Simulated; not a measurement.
# B3La3PdPt5, PBE +U: a self-consistent calculation at fixed positions

Program: an electronic-structure code (development build), plane waves with its own PAW datasets. The cell is a crystal's, with a point defect. It was generated, and needn't be a real material.

## Input

Lengths are in Å, energies in eV and positions fractional. Keys for the starting density, mixing and convergence are left out.

```yaml
crystal:
  lattice:
    - [5.436121, 0.034669, -0.06628]
    - [-2.688036, 4.862985, -0.001973]
    - [-0.094794, -0.057987, 8.135826]
  atoms:
    - { symbol: B, position: [0.502001, 0.995228, 0.477759] }
    - { symbol: B, position: [0.49815, 0.520714, 0.856248] }
    - { symbol: B, position: [0.002536, 0.457523, 0.164952] }
    - { symbol: La, position: [0.525951, 0.996051, 0.963679] }
    - { symbol: La, position: [0.515997, 0.54269, 0.358516] }
    - { symbol: La, position: [0.998953, 0.494549, 0.64727] }
    - { symbol: Pd, position: [0.182724, 0.340581, 0.003401] }
    - { symbol: Pt, position: [0.899007, 0.1606, 0.345518] }
    - { symbol: Pt, position: [0.705565, 0.835768, 0.657022] }
    - { symbol: Pt, position: [0.872458, 0.6888, 0.011277] }
    - { symbol: Pt, position: [0.164573, 0.888467, 0.352143] }
    - { symbol: Pt, position: [0.317845, 0.159062, 0.688769] }
kpoints:
  mp_grid: { grid: [4, 4, 3], shift: [0.5, 0.5, 0.5] }
magnetization:
  spin_polarized: false
scf:
  occupations: { method: gaussian, width: 0.0574 }
  lower_state_search: "off"
hamiltonian:
  pseudopotentials: { kind: paw }
  xc: pbe
  hubbard:
    projectors: all-electron-ortho-atomic
    sites: [{ species: La, l: d, u_eff: 7.32 }]
basis:
  ecutwfc: 420
```

## Result

- Free energy: -88796.8539 eV per cell, -7399.7378 eV per atom (its zero depends on the PAW datasets)
- Energy extrapolated to zero smearing: -88796.8515 eV per cell
- Valence electrons: 150
- k-points at the start of the run: 24
- Spin: not polarised

Electrons near each atom are the smooth valence density's integral over a sphere (radii in Å: B 1.15, La 1.40, Pd 1.40, Pt 1.40). The spheres may overlap, only waves up to 11 Å⁻¹ are summed, and the values aren't ionic charges.

| Atom | Electrons |
|---|---|
| B 1 | 3.22 |
| B 2 | 3.14 |
| B 3 | 3.12 |
| La 4 | 8.18 |
| La 5 | 8.22 |
| La 6 | 8.18 |
| Pd 7 | 17.73 |
| Pt 8 | 17.32 |
| Pt 9 | 17.21 |
| Pt 10 | 17.14 |
| Pt 11 | 17.32 |
| Pt 12 | 17.14 |

Eigenvalues of the Hubbard occupation matrices (for one spin):

- La 4 5d: 0.10 0.15 0.15 0.18 0.20
- La 5 5d: 0.10 0.14 0.15 0.20 0.22
- La 6 5d: 0.10 0.14 0.16 0.18 0.21

Long-wave Fourier components of the smooth valence density, as its integral over the cell times exp(-iG·r), in electrons:

| h k l | d, Å | Re | Im |
|---|---|---|---|
| 0 0 1 | 8.133 | -3.43 | 2.46 |
| 0 1 0 | 4.880 | 12.0 | -0.17 |
| 1 0 0 | 4.773 | 16.4 | -4.54 |
| 1 -1 0 | 4.723 | 19.5 | 1.39 |
| 0 1 -1 | 4.211 | -20.6 | -0.88 |
| 1 0 -1 | 4.167 | 6.75 | 16.1 |
| 0 1 1 | 4.159 | -21.1 | -1.32 |
| 1 -1 -1 | 4.109 | 0.77 | -10.2 |
| 1 0 1 | 4.068 | 3.73 | -21.4 |
| 0 0 2 | 4.067 | 6.71 | 4.79 |
| 1 -1 1 | 4.060 | 6.46 | 8.74 |
| 0 1 -2 | 3.146 | -17.2 | -2.52 |
| 1 0 -2 | 3.139 | 0.54 | -4.33 |
| 1 -1 -2 | 3.103 | 0.58 | 9.18 |

This state isn't known to be the ground state.
